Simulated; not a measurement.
# Au10In6, PBE: a self-consistent calculation at fixed positions

Program: an electronic-structure code (development build), plane waves with its own PAW datasets. The cell is a known structure type with other elements put in, at an estimated volume. It was generated, and needn't be a real material.

## Input

Lengths are in Å, energies in eV and positions fractional. Keys for the starting density, mixing and convergence are left out.

```yaml
crystal:
  lattice:
    - [11.47886, 0.0, 0.0]
    - [0.0, 5.833177, 0.0]
    - [0.0, 0.0, 4.415507]
  atoms:
    - { symbol: Au, position: [0.23, 0.09, 0.0] }
    - { symbol: Au, position: [0.77, 0.91, 0.0] }
    - { symbol: Au, position: [0.73, 0.41, 0.0] }
    - { symbol: Au, position: [0.27, 0.59, 0.0] }
    - { symbol: In, position: [0.15, 0.34, 0.5] }
    - { symbol: In, position: [0.85, 0.66, 0.5] }
    - { symbol: In, position: [0.65, 0.16, 0.5] }
    - { symbol: In, position: [0.35, 0.84, 0.5] }
    - { symbol: Au, position: [0.0, 0.5, 0.0] }
    - { symbol: Au, position: [0.5, 0.0, 0.0] }
    - { symbol: Au, position: [0.39, 0.32, 0.5] }
    - { symbol: Au, position: [0.61, 0.68, 0.5] }
    - { symbol: Au, position: [0.89, 0.18, 0.5] }
    - { symbol: Au, position: [0.11, 0.82, 0.5] }
    - { symbol: In, position: [0.0, 0.0, 0.0] }
    - { symbol: In, position: [0.5, 0.5, 0.0] }
kpoints:
  mp_grid: { grid: [2, 3, 4], shift: [0.5, 0.0, 0.5] }
magnetization:
  spin_polarized: false
scf:
  occupations: { method: gaussian, width: 0.2545 }
  lower_state_search: "off"
hamiltonian:
  pseudopotentials: { kind: paw }
  xc: pbe
basis:
  ecutwfc: 420
```

## Result

- Free energy: -165080.6907 eV per cell, -10317.5432 eV per atom (its zero depends on the PAW datasets)
- Energy extrapolated to zero smearing: -165080.5897 eV per cell
- Valence electrons: 268
- k-points at the start of the run: 4
- Spin: not polarised

Electrons near each atom are the smooth valence density's integral over a sphere (radii in Å: Au 1.40, In 1.40). The spheres may overlap, only waves up to 11 Å⁻¹ are summed, and the values aren't ionic charges.

| Atom | Electrons |
|---|---|
| Au 1 | 17.90 |
| Au 2 | 17.90 |
| Au 3 | 17.90 |
| Au 4 | 17.90 |
| In 5 | 11.53 |
| In 6 | 11.53 |
| In 7 | 11.53 |
| In 8 | 11.53 |
| Au 9 | 17.83 |
| Au 10 | 17.83 |
| Au 11 | 17.91 |
| Au 12 | 17.91 |
| Au 13 | 17.91 |
| Au 14 | 17.91 |
| In 15 | 11.66 |
| In 16 | 11.66 |

Long-wave Fourier components of the smooth valence density, as its integral over the cell times exp(-iG·r), in electrons:

| h k l | d, Å | Re | Im |
|---|---|---|---|
| 2 0 0 | 5.739 | -10.2 | 0.00 |
| 1 1 0 | 5.200 | 3.55 | 0.00 |
| 1 -1 0 | 5.200 | 3.55 | 0.00 |
| 0 0 1 | 4.415 | 10.5 | 0.00 |
| 2 1 0 | 4.091 | 13.6 | 0.00 |
| 2 -1 0 | 4.091 | -13.6 | 0.00 |
| 2 0 1 | 3.500 | -7.07 | 0.00 |
| 2 0 -1 | 3.500 | -7.07 | 0.00 |
| 1 1 1 | 3.366 | -10.1 | 0.00 |
| 1 1 -1 | 3.366 | -10.1 | 0.00 |
| 1 -1 1 | 3.366 | -10.1 | 0.00 |
| 1 -1 -1 | 3.366 | -10.1 | 0.00 |
| 3 1 0 | 3.199 | -18.2 | 0.00 |
| 3 -1 0 | 3.199 | -18.2 | 0.00 |

This state isn't known to be the ground state.
